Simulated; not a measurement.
# MgEr, PBE: a self-consistent calculation at fixed positions

Program: an electronic-structure code (development build), plane waves with its own PAW datasets. The cell is a known structure type with other elements put in, at an estimated volume. It was generated, and needn't be a real material.

## Input

Lengths are in Å, energies in eV and positions fractional. Keys for the starting density, mixing and convergence are left out.

```yaml
crystal:
  lattice:
    - [3.778992, 0.0, 0.0]
    - [0.0, 3.778992, 0.0]
    - [0.0, 0.0, 3.778992]
  atoms:
    - { symbol: Mg, position: [0.0, 0.0, 0.0] }
    - { symbol: Er, position: [0.5, 0.5, 0.5] }
kpoints:
  mp_grid: { grid: [5, 5, 5], shift: [0.0, 0.0, 0.0] }
magnetization:
  spin_polarized: false
scf:
  occupations: { method: fermi_dirac, width: 0.0273 }
  lower_state_search: "off"
hamiltonian:
  pseudopotentials: { kind: paw }
  xc: pbe
basis:
  ecutwfc: 420
```

## Result

- Free energy: -14009.8160 eV per cell, -7004.9080 eV per atom (its zero depends on the PAW datasets)
- Energy extrapolated to zero smearing: -14009.7722 eV per cell
- Valence electrons: 32
- k-points at the start of the run: 10
- Spin: not polarised

Electrons near each atom are the smooth valence density's integral over a sphere (radii in Å: Mg 1.40, Er 1.40). The spheres may overlap, only waves up to 11 Å⁻¹ are summed, and the values aren't ionic charges.

| Atom | Electrons |
|---|---|
| Mg 1 | 8.96 |
| Er 2 | 19.99 |

Long-wave Fourier components of the smooth valence density, as its integral over the cell times exp(-iG·r), in electrons:

| h k l | d, Å | Re | Im |
|---|---|---|---|
| 0 0 1 | 3.779 | -8.69 | 0.00 |
| 0 1 0 | 3.779 | -8.69 | 0.00 |
| 1 0 0 | 3.779 | -8.69 | 0.00 |
| 0 1 1 | 2.672 | 20.2 | 0.00 |
| 0 1 -1 | 2.672 | 20.2 | 0.00 |
| 1 0 1 | 2.672 | 20.2 | 0.00 |
| 1 0 -1 | 2.672 | 20.2 | 0.00 |
| 1 1 0 | 2.672 | 20.2 | 0.00 |
| 1 -1 0 | 2.672 | 20.2 | 0.00 |
| 1 1 1 | 2.182 | -5.38 | 0.00 |
| 1 1 -1 | 2.182 | -5.38 | 0.00 |
| 1 -1 1 | 2.182 | -5.38 | 0.00 |
| 1 -1 -1 | 2.182 | -5.38 | 0.00 |
| 0 0 2 | 1.889 | 15.2 | 0.00 |

This state isn't known to be the ground state.
